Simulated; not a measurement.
# Co2N4C2, r2SCAN: a self-consistent calculation at fixed positions

Program: an electronic-structure code (development build), plane waves with its own PAW datasets. The cell is disordered. It was generated, and needn't be a real material.

## Input

Lengths are in Å, energies in eV and positions fractional. Keys for the starting density, mixing and convergence are left out.

```yaml
crystal:
  lattice:
    - [4.530648, 0.0894, -0.484258]
    - [-0.348902, 4.456374, 0.339007]
    - [-0.114798, -0.114343, 4.286352]
  atoms:
    - { symbol: Co, position: [0.413862, 0.538439, 0.193927] }
    - { symbol: Co, position: [0.959004, 0.477713, 0.55765] }
    - { symbol: "N", position: [0.199981, 0.054994, 0.421266] }
    - { symbol: "N", position: [0.952865, 0.749884, 0.017672] }
    - { symbol: "N", position: [0.430806, 0.752774, 0.683978] }
    - { symbol: "N", position: [0.369595, 0.134698, 0.85906] }
    - { symbol: C, position: [0.760953, 0.943413, 0.364019] }
    - { symbol: C, position: [0.8167, 0.283933, 0.044448] }
kpoints:
  mp_grid: { grid: [4, 4, 4], shift: [0.5, 0.0, 0.5] }
magnetization:
  spin_polarized: false
scf:
  occupations: { method: fermi_dirac }
  lower_state_search: "off"
hamiltonian:
  pseudopotentials: { kind: paw }
  xc: r2scan
basis:
  ecutwfc: 500
```

## Result

- Free energy: -12280.2554 eV per cell, -1535.0319 eV per atom (its zero depends on the PAW datasets)
- Energy extrapolated to zero smearing: -12280.1086 eV per cell
- Valence electrons: 62
- k-points at the start of the run: 32
- Spin: not polarised

Electrons near each atom are the smooth valence density's integral over a sphere (radii in Å: Co 1.39, N 1.02, C 1.06). The spheres may overlap, only waves up to 11 Å⁻¹ are summed, and the values aren't ionic charges.

| Atom | Electrons |
|---|---|
| Co 1 | 16.13 |
| Co 2 | 16.14 |
| N 3 | 4.34 |
| N 4 | 4.31 |
| N 5 | 4.34 |
| N 6 | 4.30 |
| C 7 | 3.15 |
| C 8 | 3.17 |

Long-wave Fourier components of the smooth valence density, as the integral over the cell of the density times exp(-iG·r), in electrons:

| h k l | d, Å | Re | Im |
|---|---|---|---|
| 1 0 0 | 4.509 | 1.71 | -5.42 |
| 0 1 0 | 4.469 | -19.7 | 3.30 |
| 0 0 1 | 4.247 | -6.11 | -6.91 |
| 1 0 -1 | 3.315 | -9.36 | -11.2 |
| 1 -1 0 | 3.273 | -3.09 | 3.94 |
| 0 1 1 | 3.147 | 6.57 | 7.45 |
| 1 1 0 | 3.083 | -1.43 | -3.38 |
| 0 1 -1 | 3.015 | 2.20 | -4.42 |
| 1 0 1 | 2.908 | -15.5 | 6.70 |
| 1 -1 -1 | 2.767 | 3.51 | 13.8 |
| 1 1 -1 | 2.569 | 5.60 | 24.3 |
| 1 -1 1 | 2.448 | 18.6 | -13.0 |
| 1 1 1 | 2.427 | 18.5 | -5.51 |
| 2 0 0 | 2.254 | 13.2 | 19.6 |

This state isn't known to be the ground state. Spin polarisation was switched off, and a magnetic state may lie much lower.
